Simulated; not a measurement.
# CoV, a composed functional: a self-consistent calculation at fixed positions

Program: an electronic-structure code (development build), plane waves with its own PAW datasets. The cell is a known structure type with other elements put in, then strained and with its atoms displaced. It was generated, and needn't be a real material.

## Input

Lengths are in Å, energies in eV and positions fractional. Keys for the starting density, mixing and convergence are left out.

```yaml
crystal:
  lattice:
    - [2.795408, 0.000768, 0.004784]
    - [0.000768, 2.791602, -0.000664]
    - [0.004994, -0.000693, 2.910975]
  atoms:
    - { symbol: Co, position: [0.022842, 0.005157, 0.912186] }
    - { symbol: V, position: [0.518896, 0.581653, 0.513275] }
kpoints:
  mp_grid: { grid: [6, 6, 6], shift: [0.0, 0.0, 0.5] }
magnetization:
  spin_polarized: false
scf:
  occupations: { method: fermi_dirac, width: 0.0149 }
  lower_state_search: "off"
hamiltonian:
  pseudopotentials: { kind: paw }
  xc:
    exchange: { pbe: { weight: 1.0, kappa: 0.585, mu: 0.1267 } }
    correlation: pbe
basis:
  ecutwfc: 420
```

## Result

- Free energy: -7969.3954 eV per cell, -3984.6977 eV per atom (its zero depends on the PAW datasets)
- Energy extrapolated to zero smearing: -7969.3938 eV per cell
- Valence electrons: 30
- k-points at the start of the run: 108
- Spin: not polarised

Electrons near each atom are the smooth valence density's integral over a sphere (radii in Å: Co 1.39, V 1.40). The spheres may overlap, only waves up to 11 Å⁻¹ are summed, and the values aren't ionic charges.

| Atom | Electrons |
|---|---|
| Co 1 | 17.39 |
| V 2 | 12.92 |

Long-wave Fourier components of the smooth valence density, as its integral over the cell times exp(-iG·r), in electrons:

| h k l | d, Å | Re | Im |
|---|---|---|---|
| 0 0 1 | 2.911 | 2.42 | 7.24 |
| 1 0 0 | 2.795 | 4.18 | -0.81 |
| 0 1 0 | 2.792 | 5.27 | 3.52 |
| 1 0 1 | 2.020 | 14.4 | 2.67 |
| 0 1 -1 | 2.015 | 13.2 | -7.66 |
| 0 1 1 | 2.014 | 13.0 | 1.58 |
| 1 0 -1 | 2.013 | 13.0 | -6.33 |
| 1 1 0 | 1.976 | 13.8 | -4.92 |
| 1 -1 0 | 1.975 | 14.5 | 1.08 |
| 1 1 1 | 1.636 | 3.96 | 5.68 |
| 1 -1 1 | 1.636 | 2.92 | 1.99 |
| 1 1 -1 | 1.633 | 2.12 | -2.91 |
| 1 -1 -1 | 1.632 | 2.28 | -6.74 |
| 0 0 2 | 1.456 | 6.46 | 5.45 |

This state isn't known to be the ground state.
